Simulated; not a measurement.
# O8W6, r2SCAN: a self-consistent calculation at fixed positions

Program: an electronic-structure code (development build), plane waves with its own PAW datasets. The cell is a known structure type with other elements put in, at an estimated volume. It was generated, and needn't be a real material.

## Input

Lengths are in Å, energies in eV and positions fractional. Keys for the starting density, mixing and convergence are left out.

```yaml
crystal:
  lattice:
    - [3.39527544, 0.0, 0.0]
    - [0.0, 8.7359545, 0.0]
    - [-1.49680695, 0.0, 5.17396448]
  atoms:
    - { symbol: O, position: [0.9634, 0.1881, 0.1756] }
    - { symbol: O, position: [0.0366, 0.6881, 0.3244] }
    - { symbol: O, position: [0.0366, 0.8119, 0.8244] }
    - { symbol: O, position: [0.9634, 0.3119, 0.6756] }
    - { symbol: W, position: [0.7151, 0.358, 0.9519] }
    - { symbol: W, position: [0.2849, 0.858, 0.5481] }
    - { symbol: W, position: [0.2849, 0.642, 0.0481] }
    - { symbol: W, position: [0.7151, 0.142, 0.4519] }
    - { symbol: O, position: [0.5121, 0.4501, 0.2264] }
    - { symbol: O, position: [0.4879, 0.9501, 0.2736] }
    - { symbol: O, position: [0.4879, 0.5499, 0.7736] }
    - { symbol: O, position: [0.5121, 0.0499, 0.7264] }
    - { symbol: W, position: [0.0, 0.0, 0.0] }
    - { symbol: W, position: [0.0, 0.5, 0.5] }
kpoints:
  mp_grid: { grid: [6, 2, 4], shift: [0.5, 0.5, 0.5] }
magnetization:
  spin_polarized: false
scf:
  occupations: { method: fermi_dirac }
  lower_state_search: "off"
hamiltonian:
  pseudopotentials: { kind: paw }
  xc: r2scan
basis:
  ecutwfc: 500
```

## Result

- Free energy: -66916.4474 eV per cell, -4779.7462 eV per atom (its zero depends on the PAW datasets)
- Energy extrapolated to zero smearing: -66916.2614 eV per cell
- Valence electrons: 132
- k-points at the start of the run: 12
- Spin: not polarised

Electrons near each atom are the smooth valence density's integral over a sphere (radii in Å: O 0.95, W 1.40). The spheres may overlap, only waves up to 11 Å⁻¹ are summed, and the values aren't ionic charges.

| Atom | Electrons |
|---|---|
| O 1 | 5.98 |
| O 2 | 5.98 |
| O 3 | 5.98 |
| O 4 | 5.98 |
| W 5 | 13.06 |
| W 6 | 13.06 |
| W 7 | 13.06 |
| W 8 | 13.06 |
| O 9 | 5.96 |
| O 10 | 5.96 |
| O 11 | 5.96 |
| O 12 | 5.96 |
| W 13 | 13.26 |
| W 14 | 13.26 |

Long-wave Fourier components of the smooth valence density, as its integral over the cell times exp(-iG·r), in electrons:

| h k l | d, Å | Re | Im |
|---|---|---|---|
| 0 1 1 | 4.452 | -3.51 | 0.00 |
| 0 1 -1 | 4.452 | -3.51 | 0.00 |
| 0 2 0 | 4.368 | 13.7 | 0.00 |
| 0 2 1 | 3.338 | -10.1 | 0.00 |
| 0 2 -1 | 3.338 | 10.1 | 0.00 |
| 1 0 0 | 3.261 | 8.93 | 0.00 |
| 1 1 0 | 3.055 | 26.6 | 0.00 |
| 1 -1 0 | 3.055 | -26.6 | 0.00 |
| 1 1 -1 | 2.994 | 18.2 | 0.00 |
| 1 -1 -1 | 2.994 | 18.2 | 0.00 |
| 1 2 0 | 2.613 | -10.3 | 0.00 |
| 1 -2 0 | 2.613 | -10.3 | 0.00 |
| 0 0 2 | 2.587 | 7.70 | 0.00 |
| 1 2 -1 | 2.575 | -3.89 | 0.00 |

This state isn't known to be the ground state.
